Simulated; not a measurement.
# Na2Eu2As2S7Re, PBE: a self-consistent calculation at fixed positions

Program: an electronic-structure code (development build), plane waves with its own PAW datasets. The cell is a crystal's, with a point defect. It was generated, and needn't be a real material.

## Input

Lengths are in Å, energies in eV and positions fractional. Keys for the starting density, mixing and convergence are left out.

```yaml
crystal:
  lattice:
    - [-9.837482, -0.023916, -0.005569]
    - [-0.010031, -4.908024, 3.321106]
    - [0.013798, 4.906471, 3.318818]
  atoms:
    - { symbol: Na, position: [0.752413, 0.801554, 0.403222] }
    - { symbol: Na, position: [0.244405, 0.404498, 0.767519] }
    - { symbol: Eu, position: [0.497619, 0.052496, 0.05482] }
    - { symbol: Eu, position: [0.998642, 0.017937, 0.032042] }
    - { symbol: As, position: [0.247467, 0.766624, 0.339918] }
    - { symbol: As, position: [0.758742, 0.331452, 0.764714] }
    - { symbol: S, position: [0.425295, 0.586702, 0.172153] }
    - { symbol: S, position: [0.57116, 0.164442, 0.586997] }
    - { symbol: S, position: [0.066469, 0.595792, 0.164861] }
    - { symbol: S, position: [0.919433, 0.171125, 0.591972] }
    - { symbol: S, position: [0.254262, 0.8446, 0.718945] }
    - { symbol: S, position: [0.741048, 0.71791, 0.865686] }
    - { symbol: S, position: [0.744431, 0.313173, 0.130573] }
    - { symbol: Re, position: [0.245328, 0.129403, 0.302161] }
kpoints:
  mp_grid: { grid: [2, 3, 4], shift: [0.0, 0.5, 0.0] }
magnetization:
  spin_polarized: false
scf:
  occupations: { method: fermi_dirac }
  lower_state_search: "off"
hamiltonian:
  pseudopotentials: { kind: paw }
  xc: pbe
basis:
  ecutwfc: 420
```

## Result

- Free energy: -47392.1179 eV per cell, -3385.1513 eV per atom (its zero depends on the PAW datasets)
- Energy extrapolated to zero smearing: -47391.2866 eV per cell
- Valence electrons: 139
- k-points at the start of the run: 14
- Spin: not polarised

Electrons near each atom are the smooth valence density's integral over a sphere (radii in Å: Na 1.40, Eu 1.40, As 1.40, S 1.32, Re 1.40). The spheres may overlap, only waves up to 11 Å⁻¹ are summed, and the values aren't ionic charges.

| Atom | Electrons |
|---|---|
| Na 1 | 8.35 |
| Na 2 | 8.40 |
| Eu 3 | 14.73 |
| Eu 4 | 14.73 |
| As 5 | 15.10 |
| As 6 | 15.02 |
| S 7 | 5.44 |
| S 8 | 5.39 |
| S 9 | 5.44 |
| S 10 | 5.69 |
| S 11 | 5.44 |
| S 12 | 5.43 |
| S 13 | 5.42 |
| Re 14 | 13.75 |

Long-wave Fourier components of the smooth valence density, as its integral over the cell times exp(-iG·r), in electrons:

| h k l | d, Å | Re | Im |
|---|---|---|---|
| 1 0 0 | 9.837 | 1.12 | -8.43 |
| 0 1 0 | 5.501 | 23.0 | -9.21 |
| 0 0 1 | 5.498 | 13.2 | -12.5 |
| 2 0 0 | 4.919 | -28.5 | 0.56 |
| 0 1 -1 | 4.907 | -10.2 | 9.10 |
| 1 0 -1 | 4.807 | 23.6 | 3.73 |
| 1 1 0 | 4.805 | 12.2 | -4.52 |
| 1 -1 0 | 4.798 | -11.6 | -8.83 |
| 1 0 1 | 4.792 | -22.6 | 7.72 |
| 1 1 -1 | 4.400 | 2.83 | -3.71 |
| 1 -1 1 | 4.383 | -5.49 | -7.36 |
| 2 0 -1 | 3.673 | 30.7 | 6.62 |
| 2 1 0 | 3.670 | 21.8 | -6.28 |
| 2 -1 0 | 3.663 | 20.0 | 6.12 |

This state isn't known to be the ground state.
